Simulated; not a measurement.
# CrAsO4, a composed functional: a self-consistent calculation at fixed positions

Program: an electronic-structure code (development build), plane waves with its own PAW datasets. The cell is a known structure type with other elements put in, at an estimated volume. It was generated, and needn't be a real material.

## Input

Lengths are in Å, energies in eV and positions fractional. Keys for the starting density, mixing and convergence are left out.

```yaml
crystal:
  lattice:
    - [-2.401008, 2.401008, 3.253611]
    - [2.401008, -2.401008, 3.253611]
    - [2.401008, 2.401008, -3.253611]
  atoms:
    - { symbol: Cr, position: [0.0, 0.0, 0.0], spin: 3.0 }
    - { symbol: As, position: [0.25, 0.75, 0.5] }
    - { symbol: O, position: [0.389, 0.35, 0.503] }
    - { symbol: O, position: [0.65, 0.153, 0.039] }
    - { symbol: O, position: [0.847, 0.886, 0.497] }
    - { symbol: O, position: [0.114, 0.611, 0.961] }
kpoints:
  mp_grid: { grid: [3, 3, 3], shift: [0, 0, 0] }
magnetization:
  spin_polarized: true
scf:
  occupations: { method: fermi_dirac }
hamiltonian:
  pseudopotentials: { kind: paw }
  xc: { exchange: pbe, correlation: pbe, exx: { coeff: 0.109 } }
basis:
  ecutwfc: 420
```

## Result

The hybrid ran on the mesh above. Its free energy and density were then corrected to a 5×5×5 mesh, by adding the change that a PBE run showed between the two meshes.

- Free energy: -10497.7674 eV per cell, -1749.6279 eV per atom (its zero depends on the PAW datasets)
- Valence electrons: 53
- k-points at the start of the run: 6
- Spin: collinear
- Total spin moment of the cell: about 1.1 μB

Electrons near each atom are the smooth valence density's integral over a sphere (radii in Å: Cr 1.40, As 1.40, O 0.95). The spheres may overlap, only waves up to 11 Å⁻¹ are summed, and the values aren't ionic charges. The spin moments are the program's own, from other spheres that don't overlap.

| Atom | Electrons | Spin moment, μB |
|---|---|---|
| Cr 1 | 14.21 | 1.64 |
| As 2 | 14.11 | -0.06 |
| O 3 | 5.55 | -0.21 |
| O 4 | 5.55 | -0.21 |
| O 5 | 5.55 | -0.21 |
| O 6 | 5.55 | -0.21 |

Long-wave Fourier components of the smooth valence density, as its integral over the cell times exp(-iG·r), in electrons:

| h k l | d, Å | Re | Im |
|---|---|---|---|
| 0 1 0 | 3.864 | 10.3 | 9.51 |
| 0 1 -1 | 3.864 | 10.3 | -9.51 |
| 1 0 0 | 3.864 | 10.3 | -9.51 |
| 1 0 -1 | 3.864 | 10.3 | 9.51 |
| 0 0 1 | 3.396 | -0.95 | 0.00 |
| 1 -1 0 | 3.396 | -0.95 | 0.00 |
| 1 1 -1 | 3.254 | 1.00 | 0.00 |
| 1 -1 1 | 2.401 | 1.89 | 0.00 |
| 1 -1 -1 | 2.401 | 1.89 | 0.00 |
| 0 2 -1 | 2.349 | 16.0 | -14.2 |
| 1 1 0 | 2.349 | 16.0 | 14.2 |
| 1 1 -2 | 2.349 | 16.0 | 14.2 |
| 2 0 -1 | 2.349 | 16.0 | -14.2 |
| 0 1 1 | 2.039 | 4.73 | -8.33 |

This state isn't known to be the ground state.
